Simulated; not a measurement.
# Ce3Cl8, PBE: a self-consistent calculation at fixed positions

Program: an electronic-structure code (development build), plane waves with its own PAW datasets. The cell is a crystal's, with a point defect. It was generated, and needn't be a real material.

## Input

Lengths are in Å, energies in eV and positions fractional. Keys for the starting density, mixing and convergence are left out.

```yaml
crystal:
  lattice:
    - [9.357839, 0.128561, 0.026167]
    - [0.108316, 7.566058, -0.112881]
    - [0.013113, -0.067138, 4.535595]
  atoms:
    - { symbol: Ce, position: [0.105969, 0.261562, 0.244006] }
    - { symbol: Ce, position: [0.899261, 0.724759, 0.793621] }
    - { symbol: Ce, position: [0.386008, 0.746223, 0.215713] }
    - { symbol: Cl, position: [0.062134, 0.866319, 0.245413] }
    - { symbol: Cl, position: [0.919213, 0.135503, 0.719187] }
    - { symbol: Cl, position: [0.553803, 0.639596, 0.744818] }
    - { symbol: Cl, position: [0.426492, 0.346165, 0.24256] }
    - { symbol: Cl, position: [0.848072, 0.489525, 0.249426] }
    - { symbol: Cl, position: [0.15944, 0.538409, 0.714813] }
    - { symbol: Cl, position: [0.348641, 0.029836, 0.756968] }
    - { symbol: Cl, position: [0.655963, 0.97945, 0.24043] }
kpoints:
  mp_grid: { grid: [2, 3, 4], shift: [0.5, 0.5, 0.5] }
magnetization:
  spin_polarized: false
scf:
  occupations: { method: fermi_dirac }
  lower_state_search: "off"
hamiltonian:
  pseudopotentials: { kind: paw }
  xc: pbe
basis:
  ecutwfc: 420
```

## Result

- Free energy: -28384.5073 eV per cell, -2580.4098 eV per atom (its zero depends on the PAW datasets)
- Energy extrapolated to zero smearing: -28383.9074 eV per cell
- Valence electrons: 92
- k-points at the start of the run: 12
- Spin: not polarised

Electrons near each atom are the smooth valence density's integral over a sphere (radii in Å: Ce 1.40, Cl 1.28). The spheres may overlap, only waves up to 11 Å⁻¹ are summed, and the values aren't ionic charges.

| Atom | Electrons |
|---|---|
| Ce 1 | 9.20 |
| Ce 2 | 9.23 |
| Ce 3 | 9.17 |
| Cl 4 | 6.27 |
| Cl 5 | 6.20 |
| Cl 6 | 6.23 |
| Cl 7 | 6.16 |
| Cl 8 | 6.23 |
| Cl 9 | 6.24 |
| Cl 10 | 6.16 |
| Cl 11 | 6.13 |

Long-wave Fourier components of the smooth valence density, as its integral over the cell times exp(-iG·r), in electrons:

| h k l | d, Å | Re | Im |
|---|---|---|---|
| 1 0 0 | 9.355 | 8.13 | -7.17 |
| 0 1 0 | 7.561 | -1.58 | 9.92 |
| 1 1 0 | 5.963 | -5.73 | -4.88 |
| 1 -1 0 | 5.801 | 3.64 | 6.05 |
| 2 0 0 | 4.678 | 11.6 | 9.35 |
| 0 0 1 | 4.534 | 2.57 | -7.71 |
| 1 0 1 | 4.090 | -5.32 | 4.29 |
| 1 0 -1 | 4.070 | 3.26 | -3.64 |
| 2 1 0 | 4.029 | -6.02 | 1.23 |
| 0 1 -1 | 3.941 | 7.40 | 3.68 |
| 2 -1 0 | 3.929 | 4.78 | -3.07 |
| 0 1 1 | 3.838 | -5.99 | 2.64 |
| 0 2 0 | 3.781 | -4.71 | -3.41 |
| 1 1 -1 | 3.644 | 1.11 | 2.09 |

This state isn't known to be the ground state.
